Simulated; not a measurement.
# Tl8Rb2, a composed functional: a self-consistent calculation at fixed positions

Program: an electronic-structure code (development build), plane waves with its own PAW datasets. The cell is a known structure type with other elements put in, then strained and with its atoms displaced. It was generated, and needn't be a real material.

## Input

Lengths are in Å, energies in eV and positions fractional. Keys for the starting density, mixing and convergence are left out.

```yaml
crystal:
  lattice:
    - [-0.016073, 5.512135, 0.043949]
    - [6.401408, -2.774703, -0.010452]
    - [-1.728198, 2.684383, -9.610623]
  atoms:
    - { symbol: Tl, position: [0.42526, 0.28953, 0.457739] }
    - { symbol: Tl, position: [0.534636, 0.724037, 0.577721] }
    - { symbol: Tl, position: [0.168502, 0.239628, 0.939044] }
    - { symbol: Tl, position: [0.799867, 0.731214, 0.030053] }
    - { symbol: Tl, position: [0.113249, 0.913921, 0.677848] }
    - { symbol: Tl, position: [0.861211, 0.093744, 0.317035] }
    - { symbol: Tl, position: [0.581136, 0.216908, 0.127977] }
    - { symbol: Tl, position: [0.447261, 0.811223, 0.908103] }
    - { symbol: Rb, position: [0.216206, 0.659765, 0.259472] }
    - { symbol: Rb, position: [0.819747, 0.385355, 0.713115] }
kpoints:
  mp_grid: { grid: [4, 3, 2], shift: [0.0, 0.5, 0.5] }
magnetization:
  spin_polarized: false
scf:
  occupations: { method: gaussian, width: 0.1202 }
  lower_state_search: "off"
hamiltonian:
  pseudopotentials: { kind: paw }
  xc: { exchange: b88, correlation: vwn5 }
basis:
  ecutwfc: 420
```

## Result

- Free energy: -99315.8880 eV per cell, -9931.5888 eV per atom (its zero depends on the PAW datasets)
- Energy extrapolated to zero smearing: -99315.8705 eV per cell
- Valence electrons: 122
- k-points at the start of the run: 12
- Spin: not polarised

Electrons near each atom are the smooth valence density's integral over a sphere (radii in Å: Tl 1.40, Rb 1.40). The spheres may overlap, only waves up to 11 Å⁻¹ are summed, and the values aren't ionic charges.

| Atom | Electrons |
|---|---|
| Tl 1 | 11.35 |
| Tl 2 | 11.36 |
| Tl 3 | 11.30 |
| Tl 4 | 11.34 |
| Tl 5 | 11.33 |
| Tl 6 | 11.29 |
| Tl 7 | 11.31 |
| Tl 8 | 11.35 |
| Rb 9 | 7.49 |
| Rb 10 | 7.50 |

Long-wave Fourier components of the smooth valence density, as its integral over the cell times exp(-iG·r), in electrons:

| h k l | d, Å | Re | Im |
|---|---|---|---|
| 0 0 1 | 9.629 | 6.67 | 2.27 |
| 0 1 0 | 6.292 | 10.7 | 0.45 |
| 0 1 -1 | 5.756 | 16.9 | 3.25 |
| 1 0 0 | 4.974 | -11.0 | 0.72 |
| 1 -1 1 | 4.968 | 1.49 | 5.58 |
| 0 1 1 | 4.885 | -12.1 | 2.56 |
| 1 -1 0 | 4.831 | 7.73 | 1.99 |
| 0 0 2 | 4.814 | 9.55 | -3.34 |
| 1 0 1 | 4.770 | 13.3 | 5.45 |
| 0 1 -2 | 4.200 | -15.3 | -1.16 |
| 1 0 -1 | 4.136 | -4.76 | 0.75 |
| 1 -1 2 | 4.091 | 4.32 | 4.09 |
| 1 -1 -1 | 3.870 | -5.66 | -3.76 |
| 1 0 2 | 3.805 | -7.75 | 1.71 |

This state isn't known to be the ground state.
